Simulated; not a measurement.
# BiKF6, RPBE: a self-consistent calculation at fixed positions

Program: an electronic-structure code (development build), plane waves with its own PAW datasets. The cell is a known structure type with other elements put in, at an estimated volume. It was generated, and needn't be a real material.

## Input

Lengths are in Å, energies in eV and positions fractional. Keys for the starting density, mixing and convergence are left out.

```yaml
crystal:
  lattice:
    - [3.815104, 2.202649, 2.60178]
    - [-3.815104, 2.202649, 2.60178]
    - [0.0, -4.405307, 2.60178]
  atoms:
    - { symbol: Bi, position: [0.0, 0.0, 0.0] }
    - { symbol: K, position: [0.5, 0.5, 0.5] }
    - { symbol: F, position: [0.716, 0.789, 0.103] }
    - { symbol: F, position: [0.103, 0.716, 0.789] }
    - { symbol: F, position: [0.789, 0.103, 0.716] }
    - { symbol: F, position: [0.284, 0.211, 0.897] }
    - { symbol: F, position: [0.897, 0.284, 0.211] }
    - { symbol: F, position: [0.211, 0.897, 0.284] }
kpoints:
  mp_grid: { grid: [4, 4, 4], shift: [0.5, 0.5, 0.5] }
magnetization:
  spin_polarized: false
scf:
  occupations: { method: fermi_dirac }
  lower_state_search: "off"
hamiltonian:
  pseudopotentials: { kind: paw }
  xc: rpbe
basis:
  ecutwfc: 420
```

## Result

- Free energy: -18815.6451 eV per cell, -2351.9556 eV per atom (its zero depends on the PAW datasets)
- Energy extrapolated to zero smearing: -18815.6451 eV per cell
- Valence electrons: 66
- k-points at the start of the run: 12
- Spin: not polarised

Electrons near each atom are the smooth valence density's integral over a sphere (radii in Å: Bi 1.40, K 1.40, F 0.96). The spheres may overlap, only waves up to 11 Å⁻¹ are summed, and the values aren't ionic charges.

| Atom | Electrons |
|---|---|
| Bi 1 | 14.49 |
| K 2 | 7.78 |
| F 3 | 6.80 |
| F 4 | 6.80 |
| F 5 | 6.80 |
| F 6 | 6.80 |
| F 7 | 6.80 |
| F 8 | 6.80 |

Long-wave Fourier components of the smooth valence density, as the integral over the cell of the density times exp(-iG·r), in electrons:

| h k l | d, Å | Re | Im |
|---|---|---|---|
| 0 0 1 | 5.043 | 15.0 | 0.00 |
| 0 1 0 | 5.043 | 15.0 | 0.00 |
| 1 0 0 | 5.043 | 15.0 | 0.00 |
| 0 1 -1 | 3.815 | 12.4 | 0.00 |
| 1 0 -1 | 3.815 | 12.4 | 0.00 |
| 1 -1 0 | 3.815 | 12.4 | 0.00 |
| 0 1 1 | 3.360 | 16.4 | 0.00 |
| 1 0 1 | 3.360 | 16.4 | 0.00 |
| 1 1 0 | 3.360 | 16.4 | 0.00 |
| 1 1 -1 | 3.043 | 9.52 | 0.00 |
| 1 -1 1 | 3.043 | 9.52 | 0.00 |
| 1 -1 -1 | 3.043 | 9.52 | 0.00 |
| 1 1 1 | 2.602 | -21.3 | 0.00 |
| 0 0 2 | 2.522 | -4.32 | 0.00 |

This state isn't known to be the ground state.
